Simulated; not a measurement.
# Ag2CdMgY2Na2S4, RPBE: a self-consistent calculation at fixed positions

Program: an electronic-structure code (development build), plane waves with its own PAW datasets. The cell is a stack of two films. It was generated, and needn't be a real material.

## Input

Lengths are in Å, energies in eV and positions fractional. Keys for the starting density, mixing and convergence are left out.

```yaml
crystal:
  lattice:
    - [4.313824, -0.034063, -0.043395]
    - [-2.127412, -3.769138, -0.020486]
    - [-0.162104, 0.181956, 16.038446]
  atoms:
    - { symbol: Ag, position: [0.195013, 0.791313, 0.029499] }
    - { symbol: Ag, position: [0.501617, 0.388847, 0.159332] }
    - { symbol: Cd, position: [0.148948, 0.684116, 0.250677] }
    - { symbol: Mg, position: [0.818403, 0.041947, 0.095022] }
    - { symbol: "Y", position: [0.816596, 0.128089, 0.403519] }
    - { symbol: "Y", position: [0.153415, 0.804823, 0.735007] }
    - { symbol: Na, position: [0.450624, 0.416244, 0.577233] }
    - { symbol: Na, position: [0.701814, 0.095089, 0.907094] }
    - { symbol: S, position: [0.194474, 0.82011, 0.499006] }
    - { symbol: S, position: [0.40775, 0.333144, 0.830274] }
    - { symbol: S, position: [0.379872, 0.350908, 0.335284] }
    - { symbol: S, position: [0.843114, 0.091276, 0.674882] }
kpoints:
  mp_grid: { grid: [5, 5, 2], shift: [0.0, 0.0, 0.5] }
magnetization:
  spin_polarized: false
scf:
  occupations: { method: fermi_dirac }
  lower_state_search: "off"
hamiltonian:
  pseudopotentials: { kind: paw }
  xc: rpbe
basis:
  ecutwfc: 420
```

## Result

- Free energy: -39706.5928 eV per cell, -3308.8827 eV per atom (its zero depends on the PAW datasets)
- Energy extrapolated to zero smearing: -39706.5322 eV per cell
- Valence electrons: 132
- k-points at the start of the run: 25
- Spin: not polarised

Electrons near each atom are the smooth valence density's integral over a sphere (radii in Å: Ag 1.40, Cd 1.40, Mg 1.40, Y 1.40, Na 1.40, S 1.32). The spheres may overlap, only waves up to 11 Å⁻¹ are summed, and the values aren't ionic charges.

| Atom | Electrons |
|---|---|
| Ag 1 | 18.06 |
| Ag 2 | 18.11 |
| Cd 3 | 18.78 |
| Mg 4 | 9.08 |
| Y 5 | 8.88 |
| Y 6 | 8.95 |
| Na 7 | 8.36 |
| Na 8 | 8.46 |
| S 9 | 5.35 |
| S 10 | 5.43 |
| S 11 | 5.53 |
| S 12 | 5.50 |

Long-wave Fourier components of the smooth valence density, as its integral over the cell times exp(-iG·r), in electrons:

| h k l | d, Å | Re | Im |
|---|---|---|---|
| 0 0 1 | 16.033 | 17.7 | -25.6 |
| 0 0 2 | 8.017 | -7.26 | -18.2 |
| 0 0 3 | 5.344 | -2.23 | -3.68 |
| 0 0 4 | 4.008 | 3.63 | -1.87 |
| 0 1 0 | 3.785 | 1.17 | 5.55 |
| 1 0 0 | 3.772 | -2.42 | -18.5 |
| 1 -1 0 | 3.723 | -14.9 | -11.0 |
| 0 1 -1 | 3.702 | 2.76 | -5.98 |
| 1 0 -1 | 3.696 | 6.95 | -1.16 |
| 0 1 1 | 3.666 | 12.7 | 21.0 |
| 1 0 1 | 3.649 | -8.76 | -2.14 |
| 1 -1 -1 | 3.631 | -6.87 | -10.4 |
| 1 -1 1 | 3.621 | -14.8 | -0.72 |
| 0 1 -2 | 3.453 | 12.0 | -11.6 |

This state isn't known to be the ground state.
